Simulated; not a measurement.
# Rb2Pt3Se4, PBE: a self-consistent calculation at fixed positions

Program: an electronic-structure code (development build), plane waves with its own PAW datasets. The cell is a known structure type with other elements put in, at an estimated volume. It was generated, and needn't be a real material.

## Input

Lengths are in Å, energies in eV and positions fractional. Keys for the starting density, mixing and convergence are left out.

```yaml
crystal:
  lattice:
    - [-3.279622, 5.563554, 0.0]
    - [3.279622, 0.0, 6.826131]
    - [3.279622, 5.563554, 0.0]
  atoms:
    - { symbol: Rb, position: [0.343, 0.686, 0.657] }
    - { symbol: Rb, position: [0.657, 0.314, 0.343] }
    - { symbol: Pt, position: [0.0, 0.0, 0.0] }
    - { symbol: Se, position: [0.29, 0.24, 0.05] }
    - { symbol: Se, position: [0.95, 0.24, 0.71] }
    - { symbol: Se, position: [0.71, 0.76, 0.95] }
    - { symbol: Se, position: [0.05, 0.76, 0.29] }
    - { symbol: Pt, position: [0.0, 0.0, 0.5] }
    - { symbol: Pt, position: [0.5, 0.0, 0.0] }
kpoints:
  mp_grid: { grid: [4, 3, 4], shift: [0.5, 0.5, 0.5] }
magnetization:
  spin_polarized: false
scf:
  occupations: { method: methfessel_paxton, width: 0.1422 }
  lower_state_search: "off"
hamiltonian:
  pseudopotentials: { kind: paw }
  xc: pbe
basis:
  ecutwfc: 420
```

## Result

- Free energy: -65986.1029 eV per cell, -7331.7892 eV per atom (its zero depends on the PAW datasets)
- Energy extrapolated to zero smearing: -65986.1029 eV per cell
- Valence electrons: 136
- k-points at the start of the run: 16
- Spin: not polarised

Electrons near each atom are the smooth valence density's integral over a sphere (radii in Å: Rb 1.40, Pt 1.40, Se 1.40). The spheres may overlap, only waves up to 11 Å⁻¹ are summed, and the values aren't ionic charges.

| Atom | Electrons |
|---|---|
| Rb 1 | 7.46 |
| Rb 2 | 7.46 |
| Pt 3 | 17.04 |
| Se 4 | 15.18 |
| Se 5 | 15.18 |
| Se 6 | 15.18 |
| Se 7 | 15.18 |
| Pt 8 | 17.07 |
| Pt 9 | 17.07 |

Long-wave Fourier components of the smooth valence density, as its integral over the cell times exp(-iG·r), in electrons:

| h k l | d, Å | Re | Im |
|---|---|---|---|
| 0 1 0 | 6.826 | 46.6 | 0.00 |
| 1 0 1 | 5.564 | -32.0 | 0.00 |
| 0 0 1 | 5.221 | 27.2 | 0.00 |
| 0 1 1 | 5.221 | 27.2 | 0.00 |
| 1 0 0 | 5.221 | 27.2 | 0.00 |
| 1 -1 0 | 5.221 | 27.2 | 0.00 |
| 1 -1 1 | 4.313 | -20.1 | 0.00 |
| 1 1 1 | 4.313 | -20.1 | 0.00 |
| 0 1 -1 | 3.544 | 7.46 | 0.00 |
| 0 2 1 | 3.544 | 7.46 | 0.00 |
| 1 1 0 | 3.544 | 7.46 | 0.00 |
| 1 -2 0 | 3.544 | 7.46 | 0.00 |
| 0 2 0 | 3.413 | -17.0 | 0.00 |
| 1 -1 -1 | 3.280 | 43.3 | 0.00 |

This state isn't known to be the ground state.
